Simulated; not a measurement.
# Ta4O10, a composed functional: a self-consistent calculation at fixed positions

Program: an electronic-structure code (development build), plane waves with its own PAW datasets. The cell is strained, with displaced atoms. It was generated, and needn't be a real material.

## Input

Lengths are in Å, energies in eV and positions fractional. Keys for the starting density, mixing and convergence are left out.

```yaml
crystal:
  lattice:
    - [6.72733381, 2.60673497, -0.02661933]
    - [6.63140687, -2.35405049, -0.10840948]
    - [1.47961423, -0.06335738, -5.37576852]
  atoms:
    - { symbol: Ta, position: [0.39634884, 0.87711519, 0.75511586] }
    - { symbol: Ta, position: [0.11568921, 0.62013066, 0.77276605] }
    - { symbol: Ta, position: [0.59771876, 0.12034254, 0.28577557] }
    - { symbol: Ta, position: [0.91149115, 0.37231732, 0.23219146] }
    - { symbol: O, position: [0.1139965, 0.8559968, 0.76027313] }
    - { symbol: O, position: [0.89146013, 0.10930656, 0.26252954] }
    - { symbol: O, position: [0.45461864, 0.3355903, 0.01822423] }
    - { symbol: O, position: [0.63087664, 0.58238865, 0.49809883] }
    - { symbol: O, position: [0.56888143, 0.65248528, 0.98606315] }
    - { symbol: O, position: [0.32943573, 0.45008777, 0.49059673] }
    - { symbol: O, position: [0.7539218, 0.83824189, 0.63666059] }
    - { symbol: O, position: [0.13443384, 0.27057845, 0.86643852] }
    - { symbol: O, position: [0.27601296, 0.12368039, 0.35251642] }
    - { symbol: O, position: [0.86692052, 0.73603285, 0.13980022] }
kpoints:
  mp_grid: { grid: [4, 4, 4], shift: [0.0, 0.0, 0.0] }
magnetization:
  spin_polarized: false
scf:
  occupations: { method: fermi_dirac }
  lower_state_search: "off"
hamiltonian:
  pseudopotentials: { kind: paw }
  xc: { exchange: r2scan, correlation: pbe }
basis:
  ecutwfc: 500
```

## Result

- Free energy: -45467.6996 eV per cell, -3247.6928 eV per atom (its zero depends on the PAW datasets)
- Energy extrapolated to zero smearing: -45467.6996 eV per cell
- Valence electrons: 112
- k-points at the start of the run: 36
- Spin: not polarised

Electrons near each atom are the smooth valence density's integral over a sphere (radii in Å: Ta 1.40, O 0.95). The spheres may overlap, only waves up to 11 Å⁻¹ are summed, and the values aren't ionic charges.

| Atom | Electrons |
|---|---|
| Ta 1 | 12.45 |
| Ta 2 | 12.53 |
| Ta 3 | 12.15 |
| Ta 4 | 11.58 |
| O 5 | 6.05 |
| O 6 | 5.79 |
| O 7 | 6.00 |
| O 8 | 5.78 |
| O 9 | 6.17 |
| O 10 | 5.89 |
| O 11 | 5.79 |
| O 12 | 5.80 |
| O 13 | 5.80 |
| O 14 | 5.77 |

Long-wave Fourier components of the smooth valence density, as its integral over the cell times exp(-iG·r), in electrons:

| h k l | d, Å | Re | Im |
|---|---|---|---|
| 1 1 0 | 6.417 | -9.47 | 1.20 |
| 0 0 1 | 5.358 | 0.64 | -0.76 |
| 1 1 1 | 4.819 | -0.05 | -0.66 |
| 1 0 0 | 4.696 | -1.73 | -1.62 |
| 0 1 0 | 4.553 | -2.54 | 2.24 |
| 0 1 1 | 3.714 | -31.3 | -1.62 |
| 1 0 1 | 3.659 | 25.8 | -0.83 |
| 1 1 -1 | 3.647 | -0.31 | -2.71 |
| 1 0 -1 | 3.417 | -16.9 | -0.95 |
| 2 1 0 | 3.314 | 1.64 | 0.80 |
| 0 1 -1 | 3.268 | 22.4 | 1.47 |
| 2 2 0 | 3.208 | -27.5 | 2.89 |
| 1 2 0 | 3.167 | 0.29 | 0.41 |
| 2 2 1 | 3.164 | -2.34 | 1.80 |

This state isn't known to be the ground state.
